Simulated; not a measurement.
# Na2C2, a composed functional: a self-consistent calculation at fixed positions

Program: an electronic-structure code (development build), plane waves with its own PAW datasets. The cell is a crystal's, with a point defect. It was generated, and needn't be a real material.

## Input

Lengths are in Å, energies in eV and positions fractional. Keys for the starting density, mixing and convergence are left out.

```yaml
crystal:
  lattice:
    - [-2.842168, 2.921472, 2.707652]
    - [2.902786, -2.982024, 2.828795]
    - [2.742205, 2.882061, -2.768191]
  atoms:
    - { symbol: Na, position: [0.77111, 0.265068, 0.516059] }
    - { symbol: Na, position: [0.279634, 0.77117, 0.517325] }
    - { symbol: C, position: [0.894144, 0.891514, 0.009325] }
    - { symbol: C, position: [0.096988, 0.110505, 0.011675] }
kpoints:
  mp_grid: { grid: [5, 5, 5], shift: [0.5, 0.0, 0.0] }
magnetization:
  spin_polarized: false
scf:
  occupations: { method: fermi_dirac }
  lower_state_search: "off"
hamiltonian:
  pseudopotentials: { kind: paw }
  xc: { exchange: { b88: 0.79, rpw86: 0.21 }, correlation: pbesol }
basis:
  ecutwfc: 420
```

## Result

- Free energy: -3486.9238 eV per cell, -871.7309 eV per atom (its zero depends on the PAW datasets)
- Energy extrapolated to zero smearing: -3486.9238 eV per cell
- Valence electrons: 26
- k-points at the start of the run: 63
- Spin: not polarised

Electrons near each atom are the smooth valence density's integral over a sphere (radii in Å: Na 1.40, C 1.06). The spheres may overlap, only waves up to 11 Å⁻¹ are summed, and the values aren't ionic charges.

| Atom | Electrons |
|---|---|
| Na 1 | 8.14 |
| Na 2 | 8.14 |
| C 3 | 4.37 |
| C 4 | 4.36 |

Long-wave Fourier components of the smooth valence density, as its integral over the cell times exp(-iG·r), in electrons:

| h k l | d, Å | Re | Im |
|---|---|---|---|
| 1 -1 0 | 4.116 | -8.22 | 0.89 |
| 0 1 -1 | 4.046 | 4.49 | 0.28 |
| 0 1 0 | 3.993 | 4.91 | -0.06 |
| 0 0 1 | 3.976 | -8.19 | 1.11 |
| 1 0 0 | 3.963 | 4.46 | 0.20 |
| 1 0 -1 | 3.910 | 5.13 | 0.44 |
| 1 -1 1 | 2.900 | 17.5 | -2.11 |
| 1 -1 -1 | 2.821 | 17.3 | 1.21 |
| 1 1 -1 | 2.767 | -11.8 | 2.25 |
| 1 -2 1 | 2.392 | 2.57 | -0.06 |
| 1 -2 0 | 2.358 | 2.26 | 0.09 |
| 2 -1 0 | 2.340 | 3.10 | 0.09 |
| 0 2 -1 | 2.329 | 12.4 | -1.41 |
| 0 1 -2 | 2.319 | 2.60 | 0.32 |

This state isn't known to be the ground state.
